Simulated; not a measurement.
# CrO3Tl, PBE: a self-consistent calculation at fixed positions

Program: an electronic-structure code (development build), plane waves with its own PAW datasets. The cell is a known structure type with other elements put in, at an estimated volume. It was generated, and needn't be a real material.

## Input

Lengths are in Å, energies in eV and positions fractional. Keys for the starting density, mixing and convergence are left out.

```yaml
crystal:
  lattice:
    - [3.80412531, 0.0, 0.0]
    - [0.0, 3.80412531, 0.0]
    - [0.0, 0.0, 3.80412531]
  atoms:
    - { symbol: Cr, position: [0.0, 0.0, 0.0], spin: 3.0 }
    - { symbol: O, position: [0.5, 0.0, 0.0] }
    - { symbol: O, position: [0.0, 0.5, 0.0] }
    - { symbol: O, position: [0.0, 0.0, 0.5] }
    - { symbol: Tl, position: [0.5, 0.5, 0.5] }
kpoints:
  mp_grid: { grid: [5, 5, 5], shift: [0.5, 0.5, 0.5] }
magnetization:
  spin_polarized: true
scf:
  occupations: { method: fermi_dirac }
hamiltonian:
  pseudopotentials: { kind: paw }
  xc: pbe
basis:
  ecutwfc: 420
```

## Result

- Free energy: -16522.8575 eV per cell, -3304.5715 eV per atom (its zero depends on the PAW datasets)
- Energy extrapolated to zero smearing: -16522.8070 eV per cell
- Valence electrons: 45
- k-points at the start of the run: 10
- Spin: collinear
- Total spin moment of the cell: about 1.5 μB

Electrons near each atom are the smooth valence density's integral over a sphere (radii in Å: Cr 1.40, O 0.95, Tl 1.40). The spheres may overlap, only waves up to 11 Å⁻¹ are summed, and the values aren't ionic charges. The spin moments are the program's own, from other spheres that don't overlap.

| Atom | Electrons | Spin moment, μB |
|---|---|---|
| Cr 1 | 14.73 | 1.37 |
| O 2 | 5.67 | -0.03 |
| O 3 | 5.67 | -0.03 |
| O 4 | 5.67 | -0.03 |
| Tl 5 | 11.16 | -0.04 |

Long-wave Fourier components of the smooth valence density, as the integral over the cell of the density times exp(-iG·r), in electrons:

| h k l | d, Å | Re | Im |
|---|---|---|---|
| 0 0 1 | 3.804 | 6.97 | 0.00 |
| 0 1 0 | 3.804 | 6.97 | 0.00 |
| 1 0 0 | 3.804 | 6.97 | 0.00 |
| 0 1 1 | 2.690 | 10.5 | 0.00 |
| 0 1 -1 | 2.690 | 10.5 | 0.00 |
| 1 0 1 | 2.690 | 10.5 | 0.00 |
| 1 0 -1 | 2.690 | 10.5 | 0.00 |
| 1 1 0 | 2.690 | 10.5 | 0.00 |
| 1 -1 0 | 2.690 | 10.5 | 0.00 |
| 1 1 1 | 2.196 | -7.52 | 0.00 |
| 1 1 -1 | 2.196 | -7.52 | 0.00 |
| 1 -1 1 | 2.196 | -7.52 | 0.00 |
| 1 -1 -1 | 2.196 | -7.52 | 0.00 |
| 0 0 2 | 1.902 | 18.1 | 0.00 |

This state isn't known to be the ground state.
